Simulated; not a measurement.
# AuNaBa4O8, r2SCAN: a self-consistent calculation at fixed positions

Program: an electronic-structure code (development build), plane waves with its own PAW datasets. The cell is disordered. It was generated, and needn't be a real material.

## Input

Lengths are in Å, energies in eV and positions fractional. Keys for the starting density, mixing and convergence are left out.

```yaml
crystal:
  lattice:
    - [5.393702, -0.097004, 0.226035]
    - [-1.471401, 7.982888, -0.579471]
    - [0.102703, 1.439013, 7.169485]
  atoms:
    - { symbol: Au, position: [0.072238, 0.248567, 0.267743] }
    - { symbol: Na, position: [0.272614, 0.547906, 0.971986] }
    - { symbol: Ba, position: [0.830933, 0.773998, 0.099646] }
    - { symbol: Ba, position: [0.64067, 0.243086, 0.966034] }
    - { symbol: Ba, position: [0.512923, 0.089434, 0.484771] }
    - { symbol: Ba, position: [0.975091, 0.526959, 0.539746] }
    - { symbol: O, position: [0.438891, 0.413661, 0.549523] }
    - { symbol: O, position: [0.339007, 0.817086, 0.193915] }
    - { symbol: O, position: [0.433379, 0.453955, 0.29047] }
    - { symbol: O, position: [0.231635, 0.023369, 0.179691] }
    - { symbol: O, position: [0.157033, 0.273853, 0.847109] }
    - { symbol: O, position: [0.147638, 0.058035, 0.78478] }
    - { symbol: O, position: [0.796712, 0.992173, 0.77566] }
    - { symbol: O, position: [0.271716, 0.81619, 0.758502] }
kpoints:
  mp_grid: { grid: [4, 3, 3], shift: [0.5, 0.5, 0.0] }
magnetization:
  spin_polarized: false
scf:
  occupations: { method: fermi_dirac }
  lower_state_search: "off"
hamiltonian:
  pseudopotentials: { kind: paw }
  xc: r2scan
basis:
  ecutwfc: 500
```

## Result

- Free energy: -43050.3226 eV per cell, -3075.0230 eV per atom (its zero depends on the PAW datasets)
- Energy extrapolated to zero smearing: -43050.3036 eV per cell
- Valence electrons: 116
- k-points at the start of the run: 18
- Spin: not polarised

Electrons near each atom are the smooth valence density's integral over a sphere (radii in Å: Au 1.40, Na 1.40, Ba 1.40, O 0.95). The spheres may overlap, only waves up to 11 Å⁻¹ are summed, and the values aren't ionic charges.

| Atom | Electrons |
|---|---|
| Au 1 | 17.84 |
| Na 2 | 8.25 |
| Ba 3 | 7.30 |
| Ba 4 | 7.33 |
| Ba 5 | 7.34 |
| Ba 6 | 7.29 |
| O 7 | 5.38 |
| O 8 | 5.40 |
| O 9 | 5.41 |
| O 10 | 5.43 |
| O 11 | 5.42 |
| O 12 | 5.23 |
| O 13 | 5.37 |
| O 14 | 5.38 |

Long-wave Fourier components of the smooth valence density, as its integral over the cell times exp(-iG·r), in electrons:

| h k l | d, Å | Re | Im |
|---|---|---|---|
| 0 1 0 | 7.900 | 3.14 | -20.7 |
| 0 0 1 | 7.238 | 8.09 | -10.2 |
| 0 1 1 | 5.733 | -2.32 | 11.4 |
| 1 0 0 | 5.273 | 6.92 | -26.6 |
| 0 1 -1 | 5.013 | 12.6 | 1.93 |
| 1 -1 0 | 4.883 | 6.83 | 10.9 |
| 1 0 1 | 4.429 | -1.47 | -6.53 |
| 1 0 -1 | 4.112 | 9.84 | -1.81 |
| 1 -1 -1 | 4.068 | -1.58 | 12.9 |
| 1 -1 1 | 4.028 | 7.93 | -0.69 |
| 1 1 0 | 4.015 | -0.12 | -3.41 |
| 0 2 0 | 3.950 | -2.98 | 2.88 |
| 1 1 1 | 3.718 | -7.28 | 6.77 |
| 0 2 1 | 3.681 | -8.72 | 12.5 |

This state isn't known to be the ground state.
